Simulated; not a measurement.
# In4Yb2, PBE +U: a self-consistent calculation at fixed positions

Program: an electronic-structure code (development build), plane waves with its own PAW datasets. The cell is a known structure type with other elements put in, at an estimated volume. It was generated, and needn't be a real material.

## Input

Lengths are in Å, energies in eV and positions fractional. Keys for the starting density, mixing and convergence are left out.

```yaml
crystal:
  lattice:
    - [5.28031973, 0.0, 0.0]
    - [-2.64015987, 4.57289559, 0.0]
    - [0.0, 0.0, 6.30629847]
  atoms:
    - { symbol: In, position: [0.0, 0.0, 0.0] }
    - { symbol: In, position: [0.0, 0.0, 0.5] }
    - { symbol: In, position: [0.3333, 0.6667, 0.75] }
    - { symbol: In, position: [0.6666, 0.3333, 0.25] }
    - { symbol: Yb, position: [0.3333, 0.6667, 0.25] }
    - { symbol: Yb, position: [0.6666, 0.3333, 0.75] }
kpoints:
  mp_grid: { grid: [4, 4, 3], shift: [0.0, 0.0, 0.0] }
magnetization:
  spin_polarized: true
scf:
  occupations: { method: cold, width: 0.0241 }
hamiltonian:
  pseudopotentials: { kind: paw }
  xc: pbe
  hubbard:
    projectors: all-electron-ortho-atomic
    sites: [{ species: Yb, l: f, u_eff: 3.81 }]
basis:
  ecutwfc: 420
```

## Result

- Free energy: -49982.5872 eV per cell, -8330.4312 eV per atom (its zero depends on the PAW datasets)
- Energy extrapolated to zero smearing: -49982.5870 eV per cell
- Valence electrons: 100
- k-points at the start of the run: 26 (the crystal's symmetry wasn't imposed)
- Spin: collinear, with every site's spin moment under 0.01 μB

Electrons near each atom are the smooth valence density's integral over a sphere (radii in Å: In 1.40, Yb 1.40). The spheres may overlap, only waves up to 11 Å⁻¹ are summed, and the values aren't ionic charges.

| Atom | Electrons |
|---|---|
| In 1 | 11.43 |
| In 2 | 11.43 |
| In 3 | 11.54 |
| In 4 | 11.54 |
| Yb 5 | 22.14 |
| Yb 6 | 22.14 |

Long-wave Fourier components of the smooth valence density, as its integral over the cell times exp(-iG·r), in electrons:

| h k l | d, Å | Re | Im |
|---|---|---|---|
| 0 1 0 | 4.573 | -9.92 | 0.00 |
| 1 -1 0 | 4.573 | -9.93 | -0.01 |
| 1 0 0 | 4.573 | -9.93 | -0.01 |
| 0 1 1 | 3.702 | 16.4 | 0.00 |
| 0 1 -1 | 3.702 | -16.4 | 0.00 |
| 1 -1 1 | 3.702 | 16.4 | 0.01 |
| 1 -1 -1 | 3.702 | -16.4 | -0.01 |
| 1 0 1 | 3.702 | -16.4 | -0.01 |
| 1 0 -1 | 3.702 | 16.4 | 0.01 |
| 0 0 2 | 3.153 | -33.7 | 0.00 |
| 1 -2 0 | 2.640 | 57.0 | 0.01 |
| 1 1 0 | 2.640 | 57.0 | 0.01 |
| 2 -1 0 | 2.640 | 57.0 | 0.03 |
| 0 1 2 | 2.596 | 34.6 | 0.00 |

This state isn't known to be the ground state.
